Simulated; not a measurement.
# Cu2Se2Ni2O2, PBE with spin-orbit coupling: a self-consistent calculation at fixed positions

Program: an electronic-structure code (development build), plane waves with its own PAW datasets. The cell is a known structure type with other elements put in, then strained and with its atoms displaced. It was generated, and needn't be a real material.

## Input

Lengths are in Å, energies in eV and positions fractional. Keys for the starting density, mixing and convergence are left out.

```yaml
crystal:
  lattice:
    - [3.815269, 0.144053, 0.008965]
    - [0.144053, 3.85102, 0.062885]
    - [0.020278, 0.142243, 8.727829]
  atoms:
    - { symbol: Cu, position: [0.745779, 0.271725, 0.497062], spin: 1, spin_axis: [0.00232, 0.0163, 0.99986] }
    - { symbol: Cu, position: [0.246452, 0.749955, 0.499574], spin: -1, spin_axis: [0.00232, 0.0163, 0.99986] }
    - { symbol: Se, position: [0.251931, 0.263212, 0.340589] }
    - { symbol: Se, position: [0.771214, 0.736771, 0.650519] }
    - { symbol: Ni, position: [0.257899, 0.733569, 0.008173], spin: 2, spin_axis: [0.00232, 0.0163, 0.99986] }
    - { symbol: Ni, position: [0.743503, 0.236054, 0.003808], spin: -2, spin_axis: [0.00232, 0.0163, 0.99986] }
    - { symbol: O, position: [0.227271, 0.239289, 0.925546] }
    - { symbol: O, position: [0.761433, 0.736407, 0.058102] }
kpoints:
  mp_grid: { grid: [5, 5, 2], shift: [0.0, 0.0, 0.5] }
magnetization:
  noncollinear: true
  spin_orbit: true
scf:
  occupations: { method: gaussian, width: 0.2902 }
hamiltonian:
  pseudopotentials: { kind: paw_fr }
  xc: pbe
basis:
  ecutwfc: 420
```

## Result

- Free energy: -37000.8695 eV per cell, -4625.1087 eV per atom (its zero depends on the PAW datasets)
- Energy extrapolated to zero smearing: -37000.6991 eV per cell
- Valence electrons: 118
- k-points at the start of the run: 50
- Spin: spinor wavefunctions
- Total spin moment of the cell: about (-0.4, 0.2, -0.1) μB

Electrons near each atom are the smooth valence density's integral over a sphere (radii in Å: Cu 1.40, Se 1.40, Ni 1.38, O 0.95). The spheres may overlap, only waves up to 11 Å⁻¹ are summed, and the values aren't ionic charges. The spin moments are the program's own, under a smooth weight round each atom that overlaps its neighbours', so an atom can show some of a neighbour's spin and they needn't add up to the total.

| Atom | Electrons | Spin moment (x, y, z), μB |
|---|---|---|
| Cu 1 | 18.92 | 0.00, 0.00, 0.00 |
| Cu 2 | 18.93 | 0.00, 0.00, 0.00 |
| Se 3 | 15.13 | 0.00, 0.00, 0.00 |
| Se 4 | 15.20 | 0.00, 0.00, 0.00 |
| Ni 5 | 17.72 | -0.24, 0.16, -0.04 |
| Ni 6 | 17.73 | -0.11, 0.03, -0.04 |
| O 7 | 5.54 | -0.06, 0.04, -0.01 |
| O 8 | 5.61 | -0.04, 0.02, -0.01 |

Long-wave Fourier components of the smooth valence density, as its integral over the cell times exp(-iG·r), in electrons:

| h k l | d, Å | Re | Im |
|---|---|---|---|
| 0 0 1 | 8.724 | -8.53 | -1.61 |
| 0 0 2 | 4.362 | 61.0 | -1.42 |
| 0 1 0 | 3.841 | -4.57 | 0.12 |
| 1 0 0 | 3.807 | 1.15 | -0.06 |
| 0 1 1 | 3.558 | -12.7 | -0.12 |
| 1 0 1 | 3.493 | -16.9 | 1.41 |
| 1 0 -1 | 3.486 | 14.6 | -1.86 |
| 0 1 -1 | 3.474 | 18.3 | -0.94 |
| 0 1 2 | 2.930 | 25.7 | 2.38 |
| 0 0 3 | 2.908 | 21.0 | -1.73 |
| 1 0 2 | 2.872 | 23.6 | 0.76 |
| 1 0 -2 | 2.864 | -25.6 | 2.94 |
| 0 1 -2 | 2.838 | -28.4 | 1.27 |
| 1 1 0 | 2.812 | 25.1 | 1.73 |

This state isn't known to be the ground state.
